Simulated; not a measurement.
# Ca4Au4Pb2, PBE: a self-consistent calculation at fixed positions

Program: an electronic-structure code (development build), plane waves with its own PAW datasets. The cell matches entry 8100914 of the Crystallography Open Database, at 1.034 times its volume per atom.

## Input

Lengths are in Å, energies in eV and positions fractional. Keys for the starting density, mixing and convergence are left out.

```yaml
crystal:
  lattice:
    - [8.129439, 0.0, 0.0]
    - [0.0, 8.129439, 0.0]
    - [0.0, 0.0, 3.868917]
  atoms:
    - { symbol: Ca, position: [0.1733, 0.6733, 0.5] }
    - { symbol: Ca, position: [0.3267, 0.1733, 0.5] }
    - { symbol: Ca, position: [0.8267, 0.3267, 0.5] }
    - { symbol: Ca, position: [0.6733, 0.8267, 0.5] }
    - { symbol: Au, position: [0.62284, 0.12284, 0.0] }
    - { symbol: Au, position: [0.87716, 0.62284, 0.0] }
    - { symbol: Au, position: [0.37716, 0.87716, 0.0] }
    - { symbol: Au, position: [0.12284, 0.37716, 0.0] }
    - { symbol: Pb, position: [0.0, 0.0, 0.0] }
    - { symbol: Pb, position: [0.5, 0.5, 0.0] }
kpoints:
  mp_grid: { grid: [3, 3, 5], shift: [0.0, 0.0, 0.5] }
magnetization:
  spin_polarized: false
scf:
  occupations: { method: fermi_dirac, width: 0.0919 }
  lower_state_search: "off"
hamiltonian:
  pseudopotentials: { kind: paw }
  xc: pbe
basis:
  ecutwfc: 420
```

## Result

- Free energy: -83684.8619 eV per cell, -8368.4862 eV per atom (its zero depends on the PAW datasets)
- Energy extrapolated to zero smearing: -83684.7999 eV per cell
- Valence electrons: 144
- k-points at the start of the run: 9
- Spin: not polarised

Electrons near each atom are the smooth valence density's integral over a sphere (radii in Å: Ca 1.40, Au 1.40, Pb 1.40). The spheres may overlap, only waves up to 11 Å⁻¹ are summed, and the values aren't ionic charges.

| Atom | Electrons |
|---|---|
| Ca 1 | 8.44 |
| Ca 2 | 8.44 |
| Ca 3 | 8.44 |
| Ca 4 | 8.44 |
| Au 5 | 17.85 |
| Au 6 | 17.85 |
| Au 7 | 17.85 |
| Au 8 | 17.85 |
| Pb 9 | 12.00 |
| Pb 10 | 12.00 |

Long-wave Fourier components of the smooth valence density, as its integral over the cell times exp(-iG·r), in electrons:

| h k l | d, Å | Re | Im |
|---|---|---|---|
| 1 1 0 | 5.748 | -17.9 | 0.00 |
| 1 -1 0 | 5.748 | -17.9 | 0.00 |
| 0 2 0 | 4.065 | 5.18 | 0.00 |
| 2 0 0 | 4.065 | 5.18 | 0.00 |
| 0 0 1 | 3.869 | 48.3 | 0.00 |
| 1 2 0 | 3.636 | 19.1 | 0.00 |
| 1 -2 0 | 3.636 | -19.1 | 0.00 |
| 2 1 0 | 3.636 | -19.1 | 0.00 |
| 2 -1 0 | 3.636 | 19.1 | 0.00 |
| 1 1 1 | 3.210 | -4.43 | 0.00 |
| 1 1 -1 | 3.210 | -4.43 | 0.00 |
| 1 -1 1 | 3.210 | -4.43 | 0.00 |
| 1 -1 -1 | 3.210 | -4.43 | 0.00 |
| 2 2 0 | 2.874 | 21.3 | 0.00 |

This state isn't known to be the ground state.
